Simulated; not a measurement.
# Os4Eu2, revPBE: a self-consistent calculation at fixed positions

Program: an electronic-structure code (development build), plane waves with its own PAW datasets. The cell is a known structure type with other elements put in, at an estimated volume. It was generated, and needn't be a real material.

## Input

Lengths are in Å, energies in eV and positions fractional. Keys for the starting density, mixing and convergence are left out.

```yaml
crystal:
  lattice:
    - [0.0, 3.886601, 3.886601]
    - [3.886601, 0.0, 3.886601]
    - [3.886601, 3.886601, 0.0]
  atoms:
    - { symbol: Os, position: [0.625, 0.625, 0.625] }
    - { symbol: Os, position: [0.125, 0.625, 0.625] }
    - { symbol: Os, position: [0.625, 0.625, 0.125] }
    - { symbol: Os, position: [0.625, 0.125, 0.625] }
    - { symbol: Eu, position: [0.0, 0.0, 0.0] }
    - { symbol: Eu, position: [0.25, 0.25, 0.25] }
kpoints:
  mp_grid: { grid: [4, 4, 4], shift: [0.0, 0.0, 0.0] }
magnetization:
  spin_polarized: false
scf:
  occupations: { method: fermi_dirac, width: 0.0272 }
  lower_state_search: "off"
hamiltonian:
  pseudopotentials: { kind: paw }
  xc: revpbe
basis:
  ecutwfc: 420
```

## Result

- Free energy: -63110.8618 eV per cell, -10518.4770 eV per atom (its zero depends on the PAW datasets)
- Energy extrapolated to zero smearing: -63110.8054 eV per cell
- Valence electrons: 98
- k-points at the start of the run: 8
- Spin: not polarised

Electrons near each atom are the smooth valence density's integral over a sphere (radii in Å: Os 1.40, Eu 1.40). The spheres may overlap, only waves up to 11 Å⁻¹ are summed, and the values aren't ionic charges.

| Atom | Electrons |
|---|---|
| Os 1 | 14.77 |
| Os 2 | 14.77 |
| Os 3 | 14.77 |
| Os 4 | 14.77 |
| Eu 5 | 14.82 |
| Eu 6 | 14.82 |

Long-wave Fourier components of the smooth valence density, as the integral over the cell of the density times exp(-iG·r), in electrons:

| h k l | d, Å | Re | Im |
|---|---|---|---|
| 0 0 1 | 4.488 | -4.56 | 4.56 |
| 0 1 0 | 4.488 | -4.56 | 4.56 |
| 1 0 0 | 4.488 | -4.56 | 4.56 |
| 1 1 1 | 4.488 | -4.56 | -4.56 |
| 0 1 -1 | 2.748 | 17.5 | 0.00 |
| 1 0 -1 | 2.748 | 17.5 | 0.00 |
| 1 1 2 | 2.748 | 17.5 | 0.00 |
| 1 2 1 | 2.748 | 17.5 | 0.00 |
| 1 -1 0 | 2.748 | 17.5 | 0.00 |
| 2 1 1 | 2.748 | 17.5 | 0.00 |
| 0 1 2 | 2.344 | 16.7 | 16.7 |
| 0 2 1 | 2.344 | 16.7 | 16.7 |
| 1 0 2 | 2.344 | 16.7 | 16.7 |
| 1 1 -1 | 2.344 | 16.7 | -16.7 |

This state isn't known to be the ground state. Spin polarisation was switched off, and a magnetic state may lie much lower.
